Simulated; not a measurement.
# Ba2F10, r2SCAN: a self-consistent calculation at fixed positions

Program: an electronic-structure code (development build), plane waves with its own PAW datasets. The cell is a known structure type with other elements put in, then strained and with its atoms displaced. It was generated, and needn't be a real material.

## Input

Lengths are in Å, energies in eV and positions fractional. Keys for the starting density, mixing and convergence are left out.

```yaml
crystal:
  lattice:
    - [0.042159, 6.243681, 0.086531]
    - [6.358733, 0.042159, 0.107473]
    - [3.089871, 3.053891, -6.570092]
  atoms:
    - { symbol: Ba, position: [0.870958, 0.615773, 0.769971] }
    - { symbol: Ba, position: [0.119782, 0.275104, 0.299212] }
    - { symbol: F, position: [0.409801, 0.163531, 0.74933] }
    - { symbol: F, position: [0.66868, 0.886131, 0.233174] }
    - { symbol: F, position: [0.540392, 0.267306, 0.027686] }
    - { symbol: F, position: [0.723639, 0.433667, 0.546672] }
    - { symbol: F, position: [0.950704, 0.694909, 0.022831] }
    - { symbol: F, position: [0.230786, 0.058176, 0.506972] }
    - { symbol: F, position: [0.479684, 0.795975, 0.915507] }
    - { symbol: F, position: [0.240494, 0.595568, 0.443334] }
    - { symbol: F, position: [0.083404, 0.253545, 0.00359] }
    - { symbol: F, position: [0.745214, 0.932182, 0.466291] }
kpoints:
  mp_grid: { grid: [3, 3, 3], shift: [0.5, 0.5, 0.0] }
magnetization:
  spin_polarized: false
scf:
  occupations: { method: fermi_dirac }
  lower_state_search: "off"
hamiltonian:
  pseudopotentials: { kind: paw }
  xc: r2scan
basis:
  ecutwfc: 500
```

## Result

- Free energy: -20013.6891 eV per cell, -1667.8074 eV per atom (its zero depends on the PAW datasets)
- Energy extrapolated to zero smearing: -20013.2596 eV per cell
- Valence electrons: 90
- k-points at the start of the run: 14
- Spin: not polarised

Electrons near each atom are the smooth valence density's integral over a sphere (radii in Å: Ba 1.40, F 0.96). The spheres may overlap, only waves up to 11 Å⁻¹ are summed, and the values aren't ionic charges.

| Atom | Electrons |
|---|---|
| Ba 1 | 7.30 |
| Ba 2 | 7.47 |
| F 3 | 6.28 |
| F 4 | 6.28 |
| F 5 | 6.53 |
| F 6 | 6.45 |
| F 7 | 6.51 |
| F 8 | 6.67 |
| F 9 | 6.44 |
| F 10 | 6.49 |
| F 11 | 6.50 |
| F 12 | 6.47 |

Long-wave Fourier components of the smooth valence density, as its integral over the cell times exp(-iG·r), in electrons:

| h k l | d, Å | Re | Im |
|---|---|---|---|
| 0 0 1 | 6.662 | -0.86 | -0.14 |
| 0 1 0 | 5.812 | 1.50 | -2.77 |
| 1 0 0 | 5.712 | 0.03 | 1.85 |
| 0 1 1 | 5.664 | -4.40 | -4.65 |
| 1 0 1 | 5.595 | -2.89 | -3.65 |
| 1 1 1 | 4.482 | -1.74 | 0.87 |
| 1 -1 0 | 4.425 | 3.69 | -3.32 |
| 1 1 0 | 3.795 | -22.8 | 0.22 |
| 0 1 -1 | 3.699 | -2.54 | 3.39 |
| 1 -1 1 | 3.693 | 18.9 | -6.25 |
| 1 -1 -1 | 3.679 | -21.2 | 2.31 |
| 1 0 -1 | 3.666 | -1.12 | 7.16 |
| 1 1 2 | 3.647 | 15.6 | -4.22 |
| 0 1 2 | 3.585 | -10.6 | 0.77 |

This state isn't known to be the ground state.
